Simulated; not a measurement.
# Br2S6Rb2Sb2, r2SCAN: a self-consistent calculation at fixed positions

Program: an electronic-structure code (development build), plane waves with its own PAW datasets. The cell is a known structure type with other elements put in, at an estimated volume. It was generated, and needn't be a real material.

## Input

Lengths are in Å, energies in eV and positions fractional. Keys for the starting density, mixing and convergence are left out.

```yaml
crystal:
  lattice:
    - [8.153349, 0.0, 0.0]
    - [-1.110999, 4.564418, 0.0]
    - [-3.210846, -2.545672, 8.466492]
  atoms:
    - { symbol: Br, position: [0.7687, 0.4343, 0.0704] }
    - { symbol: Br, position: [0.2313, 0.5657, 0.9296] }
    - { symbol: S, position: [0.435, 0.403, 0.32] }
    - { symbol: S, position: [0.565, 0.597, 0.68] }
    - { symbol: Rb, position: [0.6864, 0.0097, 0.3447] }
    - { symbol: Rb, position: [0.3136, 0.9903, 0.6553] }
    - { symbol: Sb, position: [0.1626, 0.3091, 0.2099] }
    - { symbol: Sb, position: [0.8374, 0.6909, 0.7901] }
    - { symbol: S, position: [0.125, 0.306, 0.415] }
    - { symbol: S, position: [0.875, 0.694, 0.585] }
    - { symbol: S, position: [0.236, 0.764, 0.301] }
    - { symbol: S, position: [0.764, 0.236, 0.699] }
kpoints:
  mp_grid: { grid: [3, 4, 2], shift: [0.5, 0.5, 0.5] }
magnetization:
  spin_polarized: false
scf:
  occupations: { method: fermi_dirac, width: 0.0173 }
  lower_state_search: "off"
hamiltonian:
  pseudopotentials: { kind: paw }
  xc: r2scan
basis:
  ecutwfc: 500
```

## Result

- Free energy: -30566.0796 eV per cell, -2547.1733 eV per atom (its zero depends on the PAW datasets)
- Energy extrapolated to zero smearing: -30566.0751 eV per cell
- Valence electrons: 98
- k-points at the start of the run: 12
- Spin: not polarised

Electrons near each atom are the smooth valence density's integral over a sphere (radii in Å: Br 1.40, S 1.32, Rb 1.40, Sb 1.40). The spheres may overlap, only waves up to 11 Å⁻¹ are summed, and the values aren't ionic charges.

| Atom | Electrons |
|---|---|
| Br 1 | 6.02 |
| Br 2 | 6.02 |
| S 3 | 5.67 |
| S 4 | 5.67 |
| Rb 5 | 7.52 |
| Rb 6 | 7.52 |
| Sb 7 | 14.31 |
| Sb 8 | 14.31 |
| S 9 | 5.60 |
| S 10 | 5.60 |
| S 11 | 5.64 |
| S 12 | 5.64 |

Long-wave Fourier components of the smooth valence density, as its integral over the cell times exp(-iG·r), in electrons:

| h k l | d, Å | Re | Im |
|---|---|---|---|
| 0 0 1 | 8.466 | -7.88 | 0.00 |
| 1 0 0 | 7.252 | 8.14 | 0.00 |
| 1 0 -1 | 7.097 | 27.8 | 0.00 |
| 1 0 1 | 4.659 | -14.9 | 0.00 |
| 1 0 -2 | 4.536 | -1.14 | 0.00 |
| 0 1 -1 | 4.440 | 11.6 | 0.00 |
| 1 -1 0 | 4.430 | 7.08 | 0.00 |
| 0 1 0 | 4.371 | -13.6 | 0.00 |
| 0 0 2 | 4.233 | -25.3 | 0.00 |
| 1 -1 1 | 4.001 | 21.1 | 0.00 |
| 2 0 -1 | 3.959 | 18.7 | 0.00 |
| 1 -1 -1 | 3.853 | -23.4 | 0.00 |
| 2 0 0 | 3.626 | -25.9 | 0.00 |
| 0 1 -2 | 3.603 | 6.41 | 0.00 |

This state isn't known to be the ground state.
